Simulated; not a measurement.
# Au7K4Ge2, PBE: a self-consistent calculation at fixed positions

Program: an electronic-structure code (development build), plane waves with its own PAW datasets. The cell is disordered. It was generated, and needn't be a real material.

## Input

Lengths are in Å, energies in eV and positions fractional. Keys for the starting density, mixing and convergence are left out.

```yaml
crystal:
  lattice:
    - [6.12619, -0.131658, -0.627267]
    - [-0.777952, 7.999981, -1.880741]
    - [0.341341, 0.032347, 7.367138]
  atoms:
    - { symbol: Au, position: [0.921069, 0.028662, 0.79681] }
    - { symbol: K, position: [0.218324, 0.791638, 0.410237] }
    - { symbol: K, position: [0.624593, 0.589907, 0.160677] }
    - { symbol: Au, position: [0.135102, 0.364934, 0.339867] }
    - { symbol: Au, position: [0.964514, 0.851091, 0.055436] }
    - { symbol: Au, position: [0.959537, 0.305142, 0.65944] }
    - { symbol: Au, position: [0.374479, 0.843875, 0.916151] }
    - { symbol: Au, position: [0.126973, 0.53989, 0.980601] }
    - { symbol: Au, position: [0.354737, 0.113376, 0.736945] }
    - { symbol: Ge, position: [0.915226, 0.699277, 0.685208] }
    - { symbol: Ge, position: [0.763897, 0.928404, 0.442083] }
    - { symbol: K, position: [0.498459, 0.473102, 0.668462] }
    - { symbol: K, position: [0.679017, 0.165693, 0.16189] }
kpoints:
  mp_grid: { grid: [3, 3, 3], shift: [0.5, 0.5, 0.0] }
magnetization:
  spin_polarized: false
scf:
  occupations: { method: fermi_dirac }
  lower_state_search: "off"
hamiltonian:
  pseudopotentials: { kind: paw }
  xc: pbe
basis:
  ecutwfc: 420
```

## Result

- Free energy: -106784.6902 eV per cell, -8214.2069 eV per atom (its zero depends on the PAW datasets)
- Energy extrapolated to zero smearing: -106784.6075 eV per cell
- Valence electrons: 197
- k-points at the start of the run: 14
- Spin: not polarised

Electrons near each atom are the smooth valence density's integral over a sphere (radii in Å: Au 1.40, K 1.40, Ge 1.40). The spheres may overlap, only waves up to 11 Å⁻¹ are summed, and the values aren't ionic charges.

| Atom | Electrons |
|---|---|
| Au 1 | 17.87 |
| K 2 | 7.91 |
| K 3 | 7.87 |
| Au 4 | 17.73 |
| Au 5 | 17.85 |
| Au 6 | 17.75 |
| Au 7 | 17.72 |
| Au 8 | 17.76 |
| Au 9 | 17.71 |
| Ge 10 | 12.64 |
| Ge 11 | 12.62 |
| K 12 | 7.90 |
| K 13 | 7.86 |

Long-wave Fourier components of the smooth valence density, as the integral over the cell of the density times exp(-iG·r), in electrons:

| h k l | d, Å | Re | Im |
|---|---|---|---|
| 0 1 0 | 7.992 | 15.5 | 10.6 |
| 0 0 1 | 7.159 | 14.2 | 35.4 |
| 1 0 0 | 6.115 | 45.6 | -10.5 |
| 0 1 -1 | 6.088 | -1.89 | 8.28 |
| 1 -1 0 | 5.128 | -1.79 | 17.6 |
| 1 0 -1 | 4.842 | -4.79 | -18.9 |
| 0 1 1 | 4.803 | 12.0 | 43.6 |
| 1 1 0 | 4.624 | -10.4 | 17.2 |
| 1 0 1 | 4.478 | 4.06 | -5.06 |
| 1 -1 1 | 4.345 | 2.32 | -12.4 |
| 1 1 -1 | 4.284 | -0.38 | 8.48 |
| 1 -1 -1 | 4.012 | -26.5 | -10.8 |
| 0 2 0 | 3.996 | 3.58 | 20.4 |
| 0 2 -1 | 3.899 | -8.76 | -15.2 |

This state isn't known to be the ground state.
